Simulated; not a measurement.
# Pt4As8, a composed functional: a self-consistent calculation at fixed positions

Program: an electronic-structure code (development build), plane waves with its own PAW datasets. The cell is strained, with displaced atoms. It was generated, and needn't be a real material.

## Input

Lengths are in Å, energies in eV and positions fractional. Keys for the starting density, mixing and convergence are left out.

```yaml
crystal:
  lattice:
    - [6.073841, 0.043089, 0.021441]
    - [0.043089, 6.091086, -0.025122]
    - [0.021441, -0.025122, 5.97034]
  atoms:
    - { symbol: Pt, position: [0.99871, 0.994802, 0.008751] }
    - { symbol: Pt, position: [0.498753, 0.993674, 0.508806] }
    - { symbol: Pt, position: [0.504356, 0.500753, 0.995518] }
    - { symbol: Pt, position: [0.997611, 0.499713, 0.503319] }
    - { symbol: As, position: [0.387558, 0.385935, 0.381927] }
    - { symbol: As, position: [0.11186, 0.614793, 0.884372] }
    - { symbol: As, position: [0.888681, 0.113243, 0.605436] }
    - { symbol: As, position: [0.612072, 0.87549, 0.10756] }
    - { symbol: As, position: [0.617577, 0.618467, 0.609121] }
    - { symbol: As, position: [0.896516, 0.391038, 0.115206] }
    - { symbol: As, position: [0.117859, 0.884088, 0.389147] }
    - { symbol: As, position: [0.392097, 0.115595, 0.890955] }
kpoints:
  mp_grid: { grid: [3, 3, 3], shift: [0.0, 0.0, 0.5] }
magnetization:
  spin_polarized: false
scf:
  occupations: { method: fermi_dirac }
  lower_state_search: "off"
hamiltonian:
  pseudopotentials: { kind: paw }
  xc: { exchange: { rpw86: 0.24, rpbe: 0.76 }, correlation: lyp }
basis:
  ecutwfc: 420
```

## Result

- Free energy: -89102.2573 eV per cell, -7425.1881 eV per atom (its zero depends on the PAW datasets)
- Energy extrapolated to zero smearing: -89102.2504 eV per cell
- Valence electrons: 192
- k-points at the start of the run: 14
- Spin: not polarised

Electrons near each atom are the smooth valence density's integral over a sphere (radii in Å: Pt 1.40, As 1.40). The spheres may overlap, only waves up to 11 Å⁻¹ are summed, and the values aren't ionic charges.

| Atom | Electrons |
|---|---|
| Pt 1 | 17.17 |
| Pt 2 | 17.20 |
| Pt 3 | 17.21 |
| Pt 4 | 17.24 |
| As 5 | 14.23 |
| As 6 | 14.32 |
| As 7 | 14.26 |
| As 8 | 14.30 |
| As 9 | 14.33 |
| As 10 | 14.29 |
| As 11 | 14.32 |
| As 12 | 14.29 |

Long-wave Fourier components of the smooth valence density, as its integral over the cell times exp(-iG·r), in electrons:

| h k l | d, Å | Re | Im |
|---|---|---|---|
| 0 1 0 | 6.090 | -0.74 | 2.54 |
| 1 0 0 | 6.073 | 0.28 | 0.31 |
| 0 0 1 | 5.970 | -0.19 | -0.01 |
| 1 1 0 | 4.331 | -1.69 | -1.31 |
| 0 1 -1 | 4.281 | -0.15 | 0.01 |
| 1 0 1 | 4.273 | -1.56 | -1.67 |
| 1 -1 0 | 4.270 | 0.14 | -0.22 |
| 0 1 1 | 4.246 | -1.12 | 0.45 |
| 1 0 -1 | 4.242 | -0.09 | 1.43 |
| 1 1 -1 | 3.507 | 10.7 | 2.92 |
| 1 1 1 | 3.505 | 9.10 | -0.07 |
| 1 -1 1 | 3.491 | 11.9 | -2.63 |
| 1 -1 -1 | 3.455 | 11.2 | 1.31 |
| 0 2 0 | 3.045 | 53.5 | 1.47 |

This state isn't known to be the ground state.
